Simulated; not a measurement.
# KSmSe2, r2SCAN: a self-consistent calculation at fixed positions

Program: an electronic-structure code (development build), plane waves with its own PAW datasets. The cell is a known structure type with other elements put in, at an estimated volume. It was generated, and needn't be a real material.

## Input

Lengths are in Å, energies in eV and positions fractional. Keys for the starting density, mixing and convergence are left out.

```yaml
crystal:
  lattice:
    - [2.146111, 3.71717, 0.0]
    - [-2.146111, 3.71717, 0.0]
    - [0.0, -2.478113, 7.605782]
  atoms:
    - { symbol: K, position: [0.0, 0.0, 0.0] }
    - { symbol: Sm, position: [0.5, 0.5, 0.5] }
    - { symbol: Se, position: [0.2352, 0.2352, 0.7056] }
    - { symbol: Se, position: [0.7648, 0.7648, 0.2944] }
kpoints:
  mp_grid: { grid: [5, 5, 3], shift: [0.5, 0.5, 0.0] }
magnetization:
  spin_polarized: false
scf:
  occupations: { method: methfessel_paxton, width: 0.0344 }
hamiltonian:
  pseudopotentials: { kind: paw }
  xc: r2scan
basis:
  ecutwfc: 500
```

## Result

- Free energy: -20759.4895 eV per cell, -5189.8724 eV per atom (its zero depends on the PAW datasets)
- Energy extrapolated to zero smearing: -20759.4894 eV per cell
- Valence electrons: 57
- k-points at the start of the run: 24
- Spin: not polarised

Electrons near each atom are the smooth valence density's integral over a sphere (radii in Å: K 1.40, Sm 1.40, Se 1.40). The spheres may overlap, only waves up to 11 Å⁻¹ are summed, and the values aren't ionic charges.

| Atom | Electrons |
|---|---|
| K 1 | 7.82 |
| Sm 2 | 13.58 |
| Se 3 | 15.12 |
| Se 4 | 15.12 |

Long-wave Fourier components of the smooth valence density, as its integral over the cell times exp(-iG·r), in electrons:

| h k l | d, Å | Re | Im |
|---|---|---|---|
| 0 0 1 | 7.606 | -14.5 | 0.00 |
| 0 0 2 | 3.803 | -4.78 | 0.00 |
| 1 0 0 | 3.669 | -1.96 | 0.00 |
| 0 1 0 | 3.669 | -1.96 | 0.00 |
| 1 1 -1 | 3.669 | -1.96 | 0.00 |
| 0 1 -1 | 3.534 | -8.09 | 0.00 |
| 1 0 -1 | 3.534 | -8.09 | 0.00 |
| 1 1 0 | 3.534 | -8.09 | 0.00 |
| 1 0 1 | 3.114 | 35.1 | 0.00 |
| 0 1 1 | 3.114 | 35.1 | 0.00 |
| 1 1 -2 | 3.114 | 35.1 | 0.00 |
| 0 1 -2 | 2.882 | 6.10 | 0.00 |
| 1 0 -2 | 2.882 | 6.10 | 0.00 |
| 1 1 1 | 2.882 | 6.10 | 0.00 |

This state isn't known to be the ground state.
